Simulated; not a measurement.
# Sn4S7Se, PBE: a self-consistent calculation at fixed positions

Program: an electronic-structure code (development build), plane waves with its own PAW datasets. The cell is a crystal's, with a point defect. It was generated, and needn't be a real material.

## Input

Lengths are in Å, energies in eV and positions fractional. Keys for the starting density, mixing and convergence are left out.

```yaml
crystal:
  lattice:
    - [1.815211, 3.290384, -5.92145]
    - [-3.585366, 6.490353, -0.034513]
    - [1.86955, 3.257355, 5.920563]
  atoms:
    - { symbol: Sn, position: [0.0102, 0.004067, 0.973293] }
    - { symbol: Sn, position: [0.028686, 0.47532, 0.0254] }
    - { symbol: Sn, position: [0.508718, 0.994038, 0.517229] }
    - { symbol: Sn, position: [0.524132, 0.505664, 0.514913] }
    - { symbol: S, position: [0.029202, 0.175688, 0.274718] }
    - { symbol: S, position: [0.059682, 0.674712, 0.312334] }
    - { symbol: S, position: [0.519021, 0.168766, 0.764492] }
    - { symbol: S, position: [0.544168, 0.687068, 0.77515] }
    - { symbol: S, position: [0.450373, 0.348448, 0.201647] }
    - { symbol: S, position: [0.45046, 0.821342, 0.230979] }
    - { symbol: S, position: [0.961252, 0.337079, 0.715014] }
    - { symbol: Se, position: [0.953628, 0.820346, 0.714249] }
kpoints:
  mp_grid: { grid: [3, 3, 3], shift: [0.5, 0.5, 0.0] }
magnetization:
  spin_polarized: false
scf:
  occupations: { method: fermi_dirac }
  lower_state_search: "off"
hamiltonian:
  pseudopotentials: { kind: paw }
  xc: pbe
basis:
  ecutwfc: 420
```

## Result

- Free energy: -35882.9847 eV per cell, -2990.2487 eV per atom (its zero depends on the PAW datasets)
- Energy extrapolated to zero smearing: -35882.9836 eV per cell
- Valence electrons: 114
- k-points at the start of the run: 14
- Spin: not polarised

Electrons near each atom are the smooth valence density's integral over a sphere (radii in Å: Sn 1.40, S 1.32, Se 1.40). The spheres may overlap, only waves up to 11 Å⁻¹ are summed, and the values aren't ionic charges.

| Atom | Electrons |
|---|---|
| Sn 1 | 12.28 |
| Sn 2 | 12.34 |
| Sn 3 | 12.41 |
| Sn 4 | 12.34 |
| S 5 | 5.29 |
| S 6 | 5.22 |
| S 7 | 5.29 |
| S 8 | 5.40 |
| S 9 | 5.32 |
| S 10 | 5.45 |
| S 11 | 5.38 |
| Se 12 | 15.18 |

Long-wave Fourier components of the smooth valence density, as its integral over the cell times exp(-iG·r), in electrons:

| h k l | d, Å | Re | Im |
|---|---|---|---|
| 0 1 0 | 6.307 | 3.47 | 8.27 |
| 1 0 -1 | 5.921 | 49.3 | -12.1 |
| 1 1 0 | 5.724 | 0.83 | 6.51 |
| 0 1 1 | 5.697 | -9.56 | 2.25 |
| 0 0 1 | 5.637 | -3.74 | 11.8 |
| 1 0 0 | 5.612 | 8.79 | 1.09 |
| 1 1 -1 | 4.340 | 8.76 | -3.01 |
| 1 -1 -1 | 4.294 | -7.84 | -3.93 |
| 1 1 1 | 3.756 | -8.28 | 0.12 |
| 1 2 0 | 3.545 | -7.51 | 6.89 |
| 0 2 1 | 3.526 | -4.33 | -2.48 |
| 0 1 -1 | 3.484 | 7.18 | -12.0 |
| 1 -1 0 | 3.466 | 6.09 | -3.24 |
| 2 1 -1 | 3.385 | 7.93 | -6.78 |

This state isn't known to be the ground state.
